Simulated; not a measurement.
# Ba8O8, PBE +U: a self-consistent calculation at fixed positions

Program: an electronic-structure code (development build), plane waves with its own PAW datasets. The cell is a crystal's, with a point defect. It was generated, and needn't be a real material.

## Input

Lengths are in Å, energies in eV and positions fractional. Keys for the starting density, mixing and convergence are left out.

```yaml
crystal:
  lattice:
    - [0.0, 5.57133227, 5.57133227]
    - [5.57133227, 0.0, 5.57133227]
    - [5.57133227, 5.57133227, 0.0]
  atoms:
    - { symbol: Ba, position: [0.0, 0.0, 0.0] }
    - { symbol: Ba, position: [0.012218822, 0.012218822, 0.487781178] }
    - { symbol: Ba, position: [0.012218822, 0.487781178, 0.012218822] }
    - { symbol: Ba, position: [0.012218822, 0.487781178, 0.487781178] }
    - { symbol: Ba, position: [0.487781178, 0.012218822, 0.012218822] }
    - { symbol: Ba, position: [0.487781178, 0.012218822, 0.487781178] }
    - { symbol: Ba, position: [0.487781178, 0.487781178, 0.012218822] }
    - { symbol: Ba, position: [0.5, 0.5, 0.5] }
    - { symbol: O, position: [0.25, 0.25, 0.25] }
    - { symbol: O, position: [0.25, 0.25, 0.75] }
    - { symbol: O, position: [0.25, 0.75, 0.25] }
    - { symbol: O, position: [0.25, 0.75, 0.75] }
    - { symbol: O, position: [0.75, 0.25, 0.25] }
    - { symbol: O, position: [0.75, 0.25, 0.75] }
    - { symbol: O, position: [0.75, 0.75, 0.25] }
    - { symbol: O, position: [0.75, 0.75, 0.75], spin: 1.0 }
kpoints:
  mp_grid: { grid: [3, 3, 3], shift: [0.0, 0.0, 0.0] }
magnetization:
  spin_polarized: true
scf:
  occupations: { method: fermi_dirac }
hamiltonian:
  pseudopotentials: { kind: paw }
  xc: pbe
  hubbard:
    projectors: all-electron-ortho-atomic
    sites: [{ species: O, l: p, u_eff: 8.57 }]
basis:
  ecutwfc: 420
total_charge: 1
```

## Result

- Free energy: -52148.7165 eV per cell, -3259.2948 eV per atom (its zero depends on the PAW datasets)
- Energy extrapolated to zero smearing: -52148.7165 eV per cell
- Valence electrons: 127
- k-points at the start of the run: 14 (the crystal's symmetry wasn't imposed)
- Spin: collinear
- Total spin moment of the cell: about 1.0 μB

Electrons near each atom are the smooth valence density's integral over a sphere (radii in Å: Ba 1.40, O 0.95). The spheres may overlap, only waves up to 11 Å⁻¹ are summed, and the values aren't ionic charges. The spin moments are the program's own, from other spheres that don't overlap.

| Atom | Electrons | Spin moment, μB |
|---|---|---|
| Ba 1 | 7.36 | 0.00 |
| Ba 2 | 7.36 | 0.00 |
| Ba 3 | 7.36 | 0.00 |
| Ba 4 | 7.36 | 0.00 |
| Ba 5 | 7.36 | 0.00 |
| Ba 6 | 7.36 | 0.00 |
| Ba 7 | 7.36 | 0.00 |
| Ba 8 | 7.36 | 0.00 |
| O 9 | 5.76 | 0.01 |
| O 10 | 5.69 | 0.00 |
| O 11 | 5.69 | 0.00 |
| O 12 | 5.69 | 0.00 |
| O 13 | 5.69 | 0.00 |
| O 14 | 5.69 | 0.00 |
| O 15 | 5.69 | 0.00 |
| O 16 | 5.44 | 0.93 |

Long-wave Fourier components of the smooth valence density, as its integral over the cell times exp(-iG·r), in electrons:

| h k l | d, Å | Re | Im |
|---|---|---|---|
| 0 0 1 | 6.433 | 0.00 | -3.72 |
| 0 1 0 | 6.433 | 0.00 | -3.68 |
| 1 0 0 | 6.433 | 0.00 | -3.68 |
| 1 1 1 | 6.433 | 0.00 | 3.72 |
| 0 1 1 | 5.571 | 0.31 | 0.00 |
| 1 0 1 | 5.571 | 0.31 | 0.00 |
| 1 1 0 | 5.571 | 0.38 | 0.00 |
| 0 1 -1 | 3.939 | -0.11 | 0.00 |
| 1 0 -1 | 3.939 | -0.11 | 0.00 |
| 1 1 2 | 3.939 | -0.16 | 0.00 |
| 1 -1 0 | 3.939 | 0.05 | 0.00 |
| 1 2 1 | 3.939 | -0.11 | 0.00 |
| 2 1 1 | 3.939 | -0.11 | 0.00 |
| 0 1 2 | 3.360 | 0.00 | -0.30 |

This state isn't known to be the ground state.
